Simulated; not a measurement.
# Ni4Sc4S4, r2SCAN: a self-consistent calculation at fixed positions

Program: an electronic-structure code (development build), plane waves with its own PAW datasets. The cell is a known structure type with other elements put in, at an estimated volume. It was generated, and needn't be a real material.

## Input

Lengths are in Å, energies in eV and positions fractional. Keys for the starting density, mixing and convergence are left out.

```yaml
crystal:
  lattice:
    - [5.714036, 0.0, 0.0]
    - [0.0, 5.714036, 0.0]
    - [0.0, 0.0, 5.714036]
  atoms:
    - { symbol: Ni, position: [0.0, 0.0, 0.0] }
    - { symbol: Ni, position: [0.5, 0.0, 0.5] }
    - { symbol: Ni, position: [0.5, 0.5, 0.0] }
    - { symbol: Ni, position: [0.0, 0.5, 0.5] }
    - { symbol: Sc, position: [0.6118, 0.6118, 0.6118] }
    - { symbol: Sc, position: [0.8882, 0.3882, 0.1118] }
    - { symbol: Sc, position: [0.1118, 0.8882, 0.3882] }
    - { symbol: Sc, position: [0.3882, 0.1118, 0.8882] }
    - { symbol: S, position: [0.3882, 0.3882, 0.3882] }
    - { symbol: S, position: [0.1118, 0.6118, 0.8882] }
    - { symbol: S, position: [0.8882, 0.1118, 0.6118] }
    - { symbol: S, position: [0.6118, 0.8882, 0.1118] }
kpoints:
  mp_grid: { grid: [3, 3, 3], shift: [0.5, 0.5, 0.5] }
magnetization:
  spin_polarized: false
scf:
  occupations: { method: fermi_dirac }
  lower_state_search: "off"
hamiltonian:
  pseudopotentials: { kind: paw }
  xc: r2scan
basis:
  ecutwfc: 500
```

## Result

- Free energy: -35572.6742 eV per cell, -2964.3895 eV per atom (its zero depends on the PAW datasets)
- Energy extrapolated to zero smearing: -35572.4534 eV per cell
- Valence electrons: 140
- k-points at the start of the run: 4
- Spin: not polarised

Electrons near each atom are the smooth valence density's integral over a sphere (radii in Å: Ni 1.38, Sc 1.40, S 1.32). The spheres may overlap, only waves up to 11 Å⁻¹ are summed, and the values aren't ionic charges.

| Atom | Electrons |
|---|---|
| Ni 1 | 18.01 |
| Ni 2 | 18.01 |
| Ni 3 | 18.01 |
| Ni 4 | 18.01 |
| Sc 5 | 9.99 |
| Sc 6 | 9.99 |
| Sc 7 | 9.99 |
| Sc 8 | 9.99 |
| S 9 | 5.57 |
| S 10 | 5.57 |
| S 11 | 5.57 |
| S 12 | 5.57 |

Long-wave Fourier components of the smooth valence density, as its integral over the cell times exp(-iG·r), in electrons:

| h k l | d, Å | Re | Im |
|---|---|---|---|
| 0 1 1 | 4.040 | 0.00 | -8.08 |
| 0 1 -1 | 4.040 | 0.00 | -8.08 |
| 1 0 1 | 4.040 | 0.00 | -8.08 |
| 1 0 -1 | 4.040 | 0.00 | 8.08 |
| 1 1 0 | 4.040 | 0.00 | -8.08 |
| 1 -1 0 | 4.040 | 0.00 | -8.08 |
| 1 1 1 | 3.299 | 39.4 | -3.98 |
| 1 1 -1 | 3.299 | 39.4 | 3.98 |
| 1 -1 1 | 3.299 | 39.4 | 3.98 |
| 1 -1 -1 | 3.299 | 39.4 | -3.98 |
| 0 0 2 | 2.857 | 59.3 | 0.00 |
| 0 2 0 | 2.857 | 59.3 | 0.00 |
| 2 0 0 | 2.857 | 59.3 | 0.00 |
| 0 1 2 | 2.555 | 0.00 | 10.4 |

This state isn't known to be the ground state.
